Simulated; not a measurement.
# Ru4Sn16O4, PBE: a self-consistent calculation at fixed positions

Program: an electronic-structure code (development build), plane waves with its own PAW datasets. The cell is a slab in vacuum. It was generated, and needn't be a real material.

## Input

Lengths are in Å, energies in eV and positions fractional. Keys for the starting density, mixing and convergence are left out.

```yaml
crystal:
  lattice:
    - [6.770733, 0.0, 0.0]
    - [-0.30694, 6.615298, 0.0]
    - [0.0, 0.0, 27.26915359]
  atoms:
    - { symbol: Ru, position: [0.706128, 0.737825, 0.31170751] }
    - { symbol: Ru, position: [0.210061, 0.285338, 0.52256547] }
    - { symbol: Ru, position: [0.209243, 0.208309, 0.33482712] }
    - { symbol: Ru, position: [0.699375, 0.725228, 0.52104333] }
    - { symbol: Sn, position: [0.545213, 0.334721, 0.46941303] }
    - { symbol: Sn, position: [0.989092, 0.88262, 0.67384871] }
    - { symbol: Sn, position: [0.287703, 0.846154, 0.48024375] }
    - { symbol: Sn, position: [0.845924, 0.368724, 0.68829249] }
    - { symbol: Sn, position: [0.845483, 0.091129, 0.48152851] }
    - { symbol: Sn, position: [0.319736, 0.616931, 0.6643174] }
    - { symbol: Sn, position: [0.018391, 0.580306, 0.49268832] }
    - { symbol: Sn, position: [0.534468, 0.053071, 0.68244284] }
    - { symbol: Sn, position: [0.323603, 0.908972, 0.37003293] }
    - { symbol: Sn, position: [0.811234, 0.322807, 0.56913533] }
    - { symbol: Sn, position: [0.518621, 0.347754, 0.36513124] }
    - { symbol: Sn, position: [0.046869, 0.874665, 0.55313086] }
    - { symbol: Sn, position: [0.073713, 0.539755, 0.36853237] }
    - { symbol: Sn, position: [0.484022, 0.033548, 0.56860893] }
    - { symbol: Sn, position: [0.852971, 0.024317, 0.37048764] }
    - { symbol: Sn, position: [0.316533, 0.55152, 0.58163847] }
    - { symbol: O, position: [0.677143, 0.643902, 0.41953146] }
    - { symbol: O, position: [0.123711, 0.265004, 0.62435788] }
    - { symbol: O, position: [0.208835, 0.234703, 0.43271129] }
    - { symbol: O, position: [0.700616, 0.726305, 0.61001969] }
kpoints:
  mp_grid: { grid: [3, 3, 1], shift: [0.0, 0.0, 0.0] }
magnetization:
  spin_polarized: false
scf:
  occupations: { method: methfessel_paxton, width: 0.0566 }
  lower_state_search: "off"
hamiltonian:
  pseudopotentials: { kind: paw }
  xc: pbe
efield:
  axis: 3
  dipole_correction: true
basis:
  ecutwfc: 420
```

## Result

- Free energy: -122146.4663 eV per cell, -5089.4361 eV per atom (its zero depends on the PAW datasets)
- Energy extrapolated to zero smearing: -122146.4653 eV per cell
- Valence electrons: 312
- k-points at the start of the run: 5
- Spin: not polarised

Electrons near each atom are the smooth valence density's integral over a sphere (radii in Å: Ru 1.40, Sn 1.40, O 0.95). The spheres may overlap, only waves up to 11 Å⁻¹ are summed, and the values aren't ionic charges.

| Atom | Electrons |
|---|---|
| Ru 1 | 14.69 |
| Ru 2 | 15.24 |
| Ru 3 | 15.32 |
| Ru 4 | 15.04 |
| Sn 5 | 12.26 |
| Sn 6 | 12.02 |
| Sn 7 | 12.43 |
| Sn 8 | 12.02 |
| Sn 9 | 12.38 |
| Sn 10 | 12.40 |
| Sn 11 | 12.70 |
| Sn 12 | 12.08 |
| Sn 13 | 12.32 |
| Sn 14 | 12.19 |
| Sn 15 | 12.29 |
| Sn 16 | 12.57 |
| Sn 17 | 12.12 |
| Sn 18 | 12.24 |
| Sn 19 | 12.17 |
| Sn 20 | 12.58 |
| O 21 | 5.33 |
| O 22 | 5.38 |
| O 23 | 5.39 |
| O 24 | 5.36 |

Long-wave Fourier components of the smooth valence density, as its integral over the cell times exp(-iG·r), in electrons:

| h k l | d, Å | Re | Im |
|---|---|---|---|
| 0 0 1 | 27.269 | -233 | 3.92 |
| 0 0 2 | 13.635 | 69.9 | -2.67 |
| 0 0 3 | 9.090 | 34.8 | 4.27 |
| 0 0 4 | 6.817 | -21.9 | -19.6 |
| 1 0 0 | 6.763 | 6.36 | -6.57 |
| 0 1 0 | 6.615 | 3.51 | -1.51 |
| 1 0 1 | 6.565 | -9.41 | 12.7 |
| 1 0 -1 | 6.565 | -2.43 | 5.20 |
| 0 1 1 | 6.429 | -3.51 | 0.28 |
| 0 1 -1 | 6.429 | 2.23 | 4.52 |
| 1 0 2 | 6.059 | 8.82 | -11.6 |
| 1 0 -2 | 6.059 | 1.42 | -5.83 |
| 0 1 2 | 5.952 | 5.06 | 1.39 |
| 0 1 -2 | 5.952 | -14.0 | -7.14 |

This state isn't known to be the ground state.
